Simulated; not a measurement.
# Sr2S2Cu2F2, r2SCAN: a self-consistent calculation at fixed positions

Program: an electronic-structure code (development build), plane waves with its own PAW datasets. The cell matches entry 1528746 of the Crystallography Open Database, at 0.970 times its volume per atom.

## Input

Lengths are in Å, energies in eV and positions fractional. Keys for the starting density, mixing and convergence are left out.

```yaml
crystal:
  lattice:
    - [3.91566028, 0.0, 0.0]
    - [0.0, 3.91566028, 0.0]
    - [0.0, 0.0, 8.57070333]
  atoms:
    - { symbol: Sr, position: [0.25, 0.25, 0.1677] }
    - { symbol: Sr, position: [0.75, 0.75, 0.8323] }
    - { symbol: S, position: [0.25, 0.25, 0.6648] }
    - { symbol: S, position: [0.75, 0.75, 0.3352] }
    - { symbol: Cu, position: [0.25, 0.75, 0.0] }
    - { symbol: Cu, position: [0.75, 0.25, 0.0] }
    - { symbol: F, position: [0.25, 0.75, 0.5] }
    - { symbol: F, position: [0.75, 0.25, 0.5] }
kpoints:
  mp_grid: { grid: [5, 5, 2], shift: [0.0, 0.0, 0.0] }
magnetization:
  spin_polarized: true
scf:
  occupations: { method: fermi_dirac, width: 0.1268 }
hamiltonian:
  pseudopotentials: { kind: paw }
  xc: r2scan
basis:
  ecutwfc: 500
```

## Result

- Free energy: -23794.5245 eV per cell, -2974.3156 eV per atom (its zero depends on the PAW datasets)
- Energy extrapolated to zero smearing: -23794.4051 eV per cell
- Valence electrons: 84
- k-points at the start of the run: 12
- Spin: collinear
- Total spin moment of the cell: about 3.6 μB

Electrons near each atom are the smooth valence density's integral over a sphere (radii in Å: Sr 1.40, S 1.32, Cu 1.40, F 0.96). The spheres may overlap, only waves up to 11 Å⁻¹ are summed, and the values aren't ionic charges. The spin moments are the program's own, from other spheres that don't overlap.

| Atom | Electrons | Spin moment, μB |
|---|---|---|
| Sr 1 | 8.44 | 0.03 |
| Sr 2 | 8.44 | 0.03 |
| S 3 | 4.95 | 0.85 |
| S 4 | 4.95 | 0.85 |
| Cu 5 | 18.91 | 0.07 |
| Cu 6 | 18.91 | 0.07 |
| F 7 | 6.57 | 0.44 |
| F 8 | 6.57 | 0.44 |

Long-wave Fourier components of the smooth valence density, as its integral over the cell times exp(-iG·r), in electrons:

| h k l | d, Å | Re | Im |
|---|---|---|---|
| 0 0 1 | 8.571 | 26.1 | 0.00 |
| 0 0 2 | 4.285 | 35.1 | 0.00 |
| 0 1 1 | 3.562 | -3.93 | 0.00 |
| 0 1 -1 | 3.562 | 3.93 | 0.00 |
| 1 0 1 | 3.562 | -3.93 | 0.00 |
| 1 0 -1 | 3.562 | 3.93 | 0.00 |
| 0 1 2 | 2.891 | -11.7 | 0.00 |
| 0 1 -2 | 2.891 | 11.7 | 0.00 |
| 1 0 2 | 2.891 | -11.7 | 0.00 |
| 1 0 -2 | 2.891 | 11.7 | 0.00 |
| 0 0 3 | 2.857 | 13.9 | 0.00 |
| 1 1 0 | 2.769 | 25.8 | 0.00 |
| 1 -1 0 | 2.769 | -25.8 | 0.00 |
| 1 1 1 | 2.635 | 15.3 | 0.00 |

This state isn't known to be the ground state.
